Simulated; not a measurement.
# Au3PdS8Cu4, BLYP: a self-consistent calculation at fixed positions

Program: an electronic-structure code (development build), plane waves with its own PAW datasets. The cell is a crystal's, with a point defect. It was generated, and needn't be a real material.

## Input

Lengths are in Å, energies in eV and positions fractional. Keys for the starting density, mixing and convergence are left out.

```yaml
crystal:
  lattice:
    - [-2.601078, 2.905617, 5.562584]
    - [5.229545, -0.078492, 0.052888]
    - [2.444094, 7.661868, -5.114026]
  atoms:
    - { symbol: Au, position: [0.233612, 0.51932, 0.237483] }
    - { symbol: Au, position: [0.704594, 0.44406, 0.747077] }
    - { symbol: Pd, position: [0.356869, 0.783582, 0.884328] }
    - { symbol: Au, position: [0.867141, 0.7386, 0.390197] }
    - { symbol: S, position: [0.290446, 0.301348, 0.048919] }
    - { symbol: S, position: [0.839273, 0.249653, 0.540181] }
    - { symbol: S, position: [0.204167, 0.134177, 0.46304] }
    - { symbol: S, position: [0.742616, 0.098896, 0.977722] }
    - { symbol: S, position: [0.099071, 0.95527, 0.782011] }
    - { symbol: S, position: [0.574498, 0.950583, 0.315577] }
    - { symbol: S, position: [0.419345, 0.625583, 0.676373] }
    - { symbol: S, position: [0.901772, 0.594348, 0.180645] }
    - { symbol: Cu, position: [0.012591, 0.975993, 0.022269] }
    - { symbol: Cu, position: [0.519326, 0.002122, 0.486916] }
    - { symbol: Cu, position: [0.119608, 0.30415, 0.614997] }
    - { symbol: Cu, position: [0.637385, 0.228531, 0.145832] }
kpoints:
  mp_grid: { grid: [3, 4, 2], shift: [0.5, 0.0, 0.5] }
magnetization:
  spin_polarized: false
scf:
  occupations: { method: fermi_dirac }
  lower_state_search: "off"
hamiltonian:
  pseudopotentials: { kind: paw }
  xc: blyp
basis:
  ecutwfc: 420
```

## Result

- Free energy: -80300.4073 eV per cell, -5018.7755 eV per atom (its zero depends on the PAW datasets)
- Energy extrapolated to zero smearing: -80300.2189 eV per cell
- Valence electrons: 199
- k-points at the start of the run: 12
- Spin: not polarised

Electrons near each atom are the smooth valence density's integral over a sphere (radii in Å: Au 1.40, Pd 1.40, S 1.32, Cu 1.40). The spheres may overlap, only waves up to 11 Å⁻¹ are summed, and the values aren't ionic charges.

| Atom | Electrons |
|---|---|
| Au 1 | 17.83 |
| Au 2 | 17.74 |
| Pd 3 | 17.23 |
| Au 4 | 17.86 |
| S 5 | 5.48 |
| S 6 | 5.97 |
| S 7 | 5.40 |
| S 8 | 5.46 |
| S 9 | 5.47 |
| S 10 | 6.27 |
| S 11 | 5.44 |
| S 12 | 5.66 |
| Cu 13 | 19.24 |
| Cu 14 | 19.46 |
| Cu 15 | 19.85 |
| Cu 16 | 19.43 |

Long-wave Fourier components of the smooth valence density, as its integral over the cell times exp(-iG·r), in electrons:

| h k l | d, Å | Re | Im |
|---|---|---|---|
| 0 0 1 | 9.194 | -3.90 | -6.98 |
| 1 0 0 | 6.240 | 1.62 | 0.80 |
| 1 0 -1 | 5.462 | -4.05 | -2.65 |
| 1 0 1 | 4.909 | 10.7 | -6.48 |
| 0 1 0 | 4.755 | 8.96 | -9.90 |
| 1 -1 -1 | 4.676 | 4.17 | -15.7 |
| 1 -1 0 | 4.651 | -13.7 | 3.22 |
| 0 0 2 | 4.597 | 7.53 | -11.2 |
| 0 1 1 | 4.577 | 9.64 | -0.65 |
| 0 1 -1 | 3.941 | 2.39 | 8.49 |
| 1 0 -2 | 3.921 | 9.57 | 6.76 |
| 1 -1 -2 | 3.809 | -1.85 | 8.67 |
| 1 -1 1 | 3.770 | 0.98 | -4.19 |
| 0 1 2 | 3.654 | 2.50 | 13.2 |

This state isn't known to be the ground state.
